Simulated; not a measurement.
# TbPd2Cl2, PBEsol: a self-consistent calculation at fixed positions

Program: an electronic-structure code (development build), plane waves with its own PAW datasets. The cell is a known structure type with other elements put in, at an estimated volume. It was generated, and needn't be a real material.

## Input

Lengths are in Å, energies in eV and positions fractional. Keys for the starting density, mixing and convergence are left out.

```yaml
crystal:
  lattice:
    - [0.0, 4.337342, 0.0]
    - [4.337342, 0.0, 0.0]
    - [2.168671, 2.168671, -5.284234]
  atoms:
    - { symbol: Tb, position: [0.0, 0.0, 0.0] }
    - { symbol: Pd, position: [0.75, 0.25, 0.5] }
    - { symbol: Pd, position: [0.25, 0.75, 0.5] }
    - { symbol: Cl, position: [0.383, 0.383, 0.234] }
    - { symbol: Cl, position: [0.617, 0.617, 0.766] }
kpoints:
  mp_grid: { grid: [5, 5, 4], shift: [0.0, 0.0, 0.0] }
magnetization:
  spin_polarized: false
scf:
  occupations: { method: fermi_dirac }
  lower_state_search: "off"
hamiltonian:
  pseudopotentials: { kind: paw }
  xc: pbesol
basis:
  ecutwfc: 420
```

## Result

- Free energy: -25769.0645 eV per cell, -5153.8129 eV per atom (its zero depends on the PAW datasets)
- Energy extrapolated to zero smearing: -25768.5967 eV per cell
- Valence electrons: 69
- k-points at the start of the run: 33
- Spin: not polarised

Electrons near each atom are the smooth valence density's integral over a sphere (radii in Å: Tb 1.40, Pd 1.40, Cl 1.28). The spheres may overlap, only waves up to 11 Å⁻¹ are summed, and the values aren't ionic charges.

| Atom | Electrons |
|---|---|
| Tb 1 | 16.73 |
| Pd 2 | 17.24 |
| Pd 3 | 17.24 |
| Cl 4 | 6.29 |
| Cl 5 | 6.29 |

Long-wave Fourier components of the smooth valence density, as its integral over the cell times exp(-iG·r), in electrons:

| h k l | d, Å | Re | Im |
|---|---|---|---|
| 0 0 1 | 5.284 | -14.4 | 0.00 |
| 0 1 0 | 4.013 | 6.97 | 0.00 |
| 1 0 0 | 4.013 | 6.97 | 0.00 |
| 0 1 1 | 4.013 | 6.97 | 0.00 |
| 1 0 1 | 4.013 | 6.97 | 0.00 |
| 1 1 1 | 3.067 | -4.76 | 0.00 |
| 1 -1 0 | 3.067 | -4.76 | 0.00 |
| 0 1 2 | 2.735 | 14.3 | 0.00 |
| 0 1 -1 | 2.735 | 14.3 | 0.00 |
| 1 0 2 | 2.735 | 14.3 | 0.00 |
| 1 0 -1 | 2.735 | 14.3 | 0.00 |
| 1 1 0 | 2.653 | 32.2 | 0.00 |
| 1 -1 1 | 2.653 | 32.2 | 0.00 |
| 1 -1 -1 | 2.653 | 32.2 | 0.00 |

This state isn't known to be the ground state.
